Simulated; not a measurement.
# CdCa2, r2SCAN: a self-consistent calculation at fixed positions

Program: an electronic-structure code (development build), plane waves with its own PAW datasets. The cell is a known structure type with other elements put in, then strained and with its atoms displaced. It was generated, and needn't be a real material.

## Input

Lengths are in Å, energies in eV and positions fractional. Keys for the starting density, mixing and convergence are left out.

```yaml
crystal:
  lattice:
    - [-0.040533, 3.402979, 3.472199]
    - [3.385264, -0.02172, 3.453386]
    - [3.368936, 3.367837, -0.005392]
  atoms:
    - { symbol: Cd, position: [0.026856, 0.936555, 0.981956] }
    - { symbol: Ca, position: [0.254906, 0.256361, 0.23483] }
    - { symbol: Ca, position: [0.759243, 0.669455, 0.672686] }
kpoints:
  mp_grid: { grid: [5, 5, 5], shift: [0.5, 0.0, 0.5] }
magnetization:
  spin_polarized: false
scf:
  occupations: { method: fermi_dirac, width: 0.1209 }
  lower_state_search: "off"
hamiltonian:
  pseudopotentials: { kind: paw }
  xc: r2scan
basis:
  ecutwfc: 500
```

## Result

- Free energy: -11910.2170 eV per cell, -3970.0723 eV per atom (its zero depends on the PAW datasets)
- Energy extrapolated to zero smearing: -11910.1353 eV per cell
- Valence electrons: 40
- k-points at the start of the run: 63
- Spin: not polarised

Electrons near each atom are the smooth valence density's integral over a sphere (radii in Å: Cd 1.40, Ca 1.40). The spheres may overlap, only waves up to 11 Å⁻¹ are summed, and the values aren't ionic charges.

| Atom | Electrons |
|---|---|
| Cd 1 | 19.08 |
| Ca 2 | 8.59 |
| Ca 3 | 8.59 |

Long-wave Fourier components of the smooth valence density, as its integral over the cell times exp(-iG·r), in electrons:

| h k l | d, Å | Re | Im |
|---|---|---|---|
| 1 0 0 | 3.985 | 15.7 | -2.67 |
| 0 1 0 | 3.956 | 10.9 | 5.29 |
| 0 0 1 | 3.930 | 13.1 | 0.99 |
| 1 1 1 | 3.922 | 20.0 | 7.97 |
| 1 1 0 | 3.465 | 2.55 | 1.12 |
| 0 1 1 | 3.397 | 3.26 | 1.70 |
| 1 0 1 | 3.396 | 2.88 | -3.73 |
| 1 0 -1 | 2.434 | 19.3 | -6.09 |
| 2 1 1 | 2.430 | 18.7 | 5.51 |
| 1 -1 0 | 2.422 | 17.9 | -8.46 |
| 0 1 -1 | 2.421 | 19.9 | 2.66 |
| 1 2 1 | 2.417 | 13.5 | 12.1 |
| 1 1 2 | 2.382 | 15.2 | 9.93 |
| 2 1 0 | 2.091 | 11.4 | 0.87 |

This state isn't known to be the ground state.
